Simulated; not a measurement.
# Ca2Sb2F4Cl2, a composed functional: a self-consistent calculation at fixed positions

Program: an electronic-structure code (development build), plane waves with its own PAW datasets. The cell is a known structure type with other elements put in, at an estimated volume. It was generated, and needn't be a real material.

## Input

Lengths are in Å, energies in eV and positions fractional. Keys for the starting density, mixing and convergence are left out.

```yaml
crystal:
  lattice:
    - [5.552778, 0.0, 0.0]
    - [2.776389, -6.067622, 0.0]
    - [0.0, 0.0, -5.399167]
  atoms:
    - { symbol: Ca, position: [0.3812, 0.2376, 0.75] }
    - { symbol: Ca, position: [0.6188, 0.7624, 0.25] }
    - { symbol: Sb, position: [0.0795, 0.841, 0.75] }
    - { symbol: Sb, position: [0.9205, 0.159, 0.25] }
    - { symbol: F, position: [0.2183, 0.0, 0.0] }
    - { symbol: F, position: [0.7817, 0.0, 0.5] }
    - { symbol: F, position: [0.7817, 0.0, 0.0] }
    - { symbol: F, position: [0.2183, 0.0, 0.5] }
    - { symbol: Cl, position: [0.7458, 0.5084, 0.75] }
    - { symbol: Cl, position: [0.2542, 0.4916, 0.25] }
kpoints:
  mp_grid: { grid: [4, 3, 4], shift: [0.5, 0.0, 0.5] }
magnetization:
  spin_polarized: false
scf:
  occupations: { method: fermi_dirac }
  lower_state_search: "off"
hamiltonian:
  pseudopotentials: { kind: paw }
  xc: { exchange: r2scan, correlation: pbesol }
basis:
  ecutwfc: 500
```

## Result

- Free energy: -22088.0317 eV per cell, -2208.8032 eV per atom (its zero depends on the PAW datasets)
- Energy extrapolated to zero smearing: -22087.9561 eV per cell
- Valence electrons: 92
- k-points at the start of the run: 12
- Spin: not polarised

Electrons near each atom are the smooth valence density's integral over a sphere (radii in Å: Ca 1.40, Sb 1.40, F 0.96, Cl 1.28). The spheres may overlap, only waves up to 11 Å⁻¹ are summed, and the values aren't ionic charges.

| Atom | Electrons |
|---|---|
| Ca 1 | 8.30 |
| Ca 2 | 8.30 |
| Sb 3 | 13.37 |
| Sb 4 | 13.37 |
| F 5 | 6.85 |
| F 6 | 6.85 |
| F 7 | 6.85 |
| F 8 | 6.85 |
| Cl 9 | 6.22 |
| Cl 10 | 6.22 |

Long-wave Fourier components of the smooth valence density, as its integral over the cell times exp(-iG·r), in electrons:

| h k l | d, Å | Re | Im |
|---|---|---|---|
| 0 1 0 | 6.068 | 29.2 | 0.00 |
| 1 0 0 | 5.049 | 14.6 | 0.00 |
| 1 1 0 | 5.049 | 14.6 | 0.00 |
| 0 1 1 | 4.034 | -5.27 | 0.00 |
| 0 1 -1 | 4.034 | 5.27 | 0.00 |
| 1 0 1 | 3.688 | 9.65 | 0.00 |
| 1 0 -1 | 3.688 | -9.65 | 0.00 |
| 1 1 1 | 3.688 | -9.65 | 0.00 |
| 1 1 -1 | 3.688 | 9.65 | 0.00 |
| 1 2 0 | 3.269 | 13.5 | 0.00 |
| 1 -1 0 | 3.269 | 13.5 | 0.00 |
| 0 2 0 | 3.034 | 10.5 | 0.00 |
| 1 2 1 | 2.797 | -31.1 | 0.00 |
| 1 2 -1 | 2.797 | 31.1 | 0.00 |

This state isn't known to be the ground state.
